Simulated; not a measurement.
# TmPd2Si2, r2SCAN: a self-consistent calculation at fixed positions

Program: an electronic-structure code (development build), plane waves with its own PAW datasets. The cell matches entry 1538946 of the Crystallography Open Database, at 1.017 times its volume per atom.

## Input

Lengths are in Å, energies in eV and positions fractional. Keys for the starting density, mixing and convergence are left out.

```yaml
crystal:
  lattice:
    - [-2.06042158, 2.06042158, 4.96854224]
    - [2.06042158, -2.06042158, 4.96854224]
    - [2.06042158, 2.06042158, -4.96854224]
  atoms:
    - { symbol: Tm, position: [0.0, 0.0, 0.0], spin: 2.0 }
    - { symbol: Pd, position: [0.75, 0.25, 0.5], spin: 1.0 }
    - { symbol: Pd, position: [0.25, 0.75, 0.5], spin: 1.0 }
    - { symbol: Si, position: [0.375, 0.375, 0.0], spin: 0.0 }
    - { symbol: Si, position: [0.625, 0.625, 0.0], spin: 0.0 }
kpoints:
  mp_grid: { grid: [5, 5, 6], shift: [0.0, 0.0, 0.0] }
magnetization:
  spin_polarized: true
scf:
  occupations: { method: gaussian, width: 0.0162 }
hamiltonian:
  pseudopotentials: { kind: paw }
  xc: r2scan
basis:
  ecutwfc: 500
```

## Result

- Free energy: -28176.9672 eV per cell, -5635.3934 eV per atom (its zero depends on the PAW datasets)
- Energy extrapolated to zero smearing: -28176.9670 eV per cell
- Valence electrons: 67
- k-points at the start of the run: 76 (the crystal's symmetry wasn't imposed)
- Spin: collinear
- Total spin moment of the cell: about 1.6 μB

Electrons near each atom are the smooth valence density's integral over a sphere (radii in Å: Tm 1.40, Pd 1.40, Si 1.40). The spheres may overlap, only waves up to 11 Å⁻¹ are summed, and the values aren't ionic charges. The spin moments are the program's own, from other spheres that don't overlap.

| Atom | Electrons | Spin moment, μB |
|---|---|---|
| Tm 1 | 20.71 | 1.63 |
| Pd 2 | 17.72 | 0.00 |
| Pd 3 | 17.72 | 0.00 |
| Si 4 | 3.78 | 0.00 |
| Si 5 | 3.78 | 0.00 |

Long-wave Fourier components of the smooth valence density, as its integral over the cell times exp(-iG·r), in electrons:

| h k l | d, Å | Re | Im |
|---|---|---|---|
| 1 1 -1 | 4.968 | -11.0 | 0.00 |
| 0 1 0 | 3.807 | 15.1 | 0.00 |
| 0 1 -1 | 3.807 | 15.1 | 0.00 |
| 1 0 0 | 3.807 | 15.1 | 0.00 |
| 1 0 -1 | 3.807 | 15.1 | 0.00 |
| 0 0 1 | 2.914 | -5.48 | 0.00 |
| 1 -1 0 | 2.914 | -5.49 | 0.00 |
| 1 2 -2 | 2.582 | 15.1 | 0.00 |
| 1 2 -1 | 2.582 | 15.1 | 0.00 |
| 2 1 -2 | 2.582 | 15.1 | 0.00 |
| 2 1 -1 | 2.582 | 15.1 | 0.00 |
| 2 0 -1 | 2.514 | 33.7 | 0.00 |
| 0 2 -1 | 2.514 | 33.8 | 0.00 |
| 1 1 0 | 2.514 | 33.7 | 0.00 |

This state isn't known to be the ground state. An open f shell has many self-consistent states, and a run often ends in a higher one.
